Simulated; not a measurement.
# Mg2N4Be4, PBE: a self-consistent calculation at fixed positions

Program: an electronic-structure code (development build), plane waves with its own PAW datasets. The cell is disordered. It was generated, and needn't be a real material.

## Input

Lengths are in Å, energies in eV and positions fractional. Keys for the starting density, mixing and convergence are left out.

```yaml
crystal:
  lattice:
    - [4.473782, -0.495552, -0.071239]
    - [0.746036, 4.385447, -0.747104]
    - [-0.070054, -0.597981, 4.040972]
  atoms:
    - { symbol: Mg, position: [0.556738, 0.679485, 0.16353] }
    - { symbol: Mg, position: [0.969084, 0.801529, 0.81566] }
    - { symbol: "N", position: [0.30264, 0.064031, 0.101523] }
    - { symbol: "N", position: [0.286423, 0.514006, 0.475524] }
    - { symbol: "N", position: [0.644525, 0.474414, 0.623489] }
    - { symbol: "N", position: [0.023235, 0.340194, 0.804708] }
    - { symbol: Be, position: [0.252345, 0.033261, 0.526237] }
    - { symbol: Be, position: [0.604589, 0.172574, 0.895523] }
    - { symbol: Be, position: [0.818587, 0.07891, 0.461812] }
    - { symbol: Be, position: [0.950664, 0.374875, 0.244119] }
kpoints:
  mp_grid: { grid: [4, 4, 5], shift: [0.5, 0.0, 0.5] }
magnetization:
  spin_polarized: false
scf:
  occupations: { method: fermi_dirac, width: 0.0291 }
  lower_state_search: "off"
hamiltonian:
  pseudopotentials: { kind: paw }
  xc: pbe
basis:
  ecutwfc: 420
```

## Result

- Free energy: -5745.7551 eV per cell, -574.5755 eV per atom (its zero depends on the PAW datasets)
- Energy extrapolated to zero smearing: -5745.7507 eV per cell
- Valence electrons: 48
- k-points at the start of the run: 40
- Spin: not polarised

Electrons near each atom are the smooth valence density's integral over a sphere (radii in Å: Mg 1.40, N 1.02, Be 1.31). The spheres may overlap, only waves up to 11 Å⁻¹ are summed, and the values aren't ionic charges.

| Atom | Electrons |
|---|---|
| Mg 1 | 9.85 |
| Mg 2 | 10.06 |
| N 3 | 4.86 |
| N 4 | 4.80 |
| N 5 | 4.85 |
| N 6 | 4.91 |
| Be 7 | 2.78 |
| Be 8 | 2.72 |
| Be 9 | 3.07 |
| Be 10 | 2.97 |

Long-wave Fourier components of the smooth valence density, as the integral over the cell of the density times exp(-iG·r), in electrons:

| h k l | d, Å | Re | Im |
|---|---|---|---|
| 1 0 0 | 4.494 | 0.34 | 0.17 |
| 0 1 0 | 4.283 | -5.50 | 7.30 |
| 0 0 1 | 3.886 | 3.97 | 3.55 |
| 0 1 -1 | 3.457 | 4.80 | 4.37 |
| 1 1 0 | 3.194 | 0.74 | -4.45 |
| 1 -1 0 | 3.015 | 8.51 | -0.93 |
| 1 0 1 | 2.942 | -1.50 | 14.3 |
| 1 0 -1 | 2.936 | 3.97 | -12.9 |
| 1 1 -1 | 2.801 | 5.30 | -5.71 |
| 1 -1 1 | 2.683 | 9.55 | -4.01 |
| 0 1 1 | 2.517 | 6.46 | 3.78 |
| 2 0 0 | 2.247 | 7.70 | -2.22 |
| 1 1 1 | 2.230 | -12.1 | -3.02 |
| 0 2 -1 | 2.182 | 3.65 | 0.35 |

This state isn't known to be the ground state.
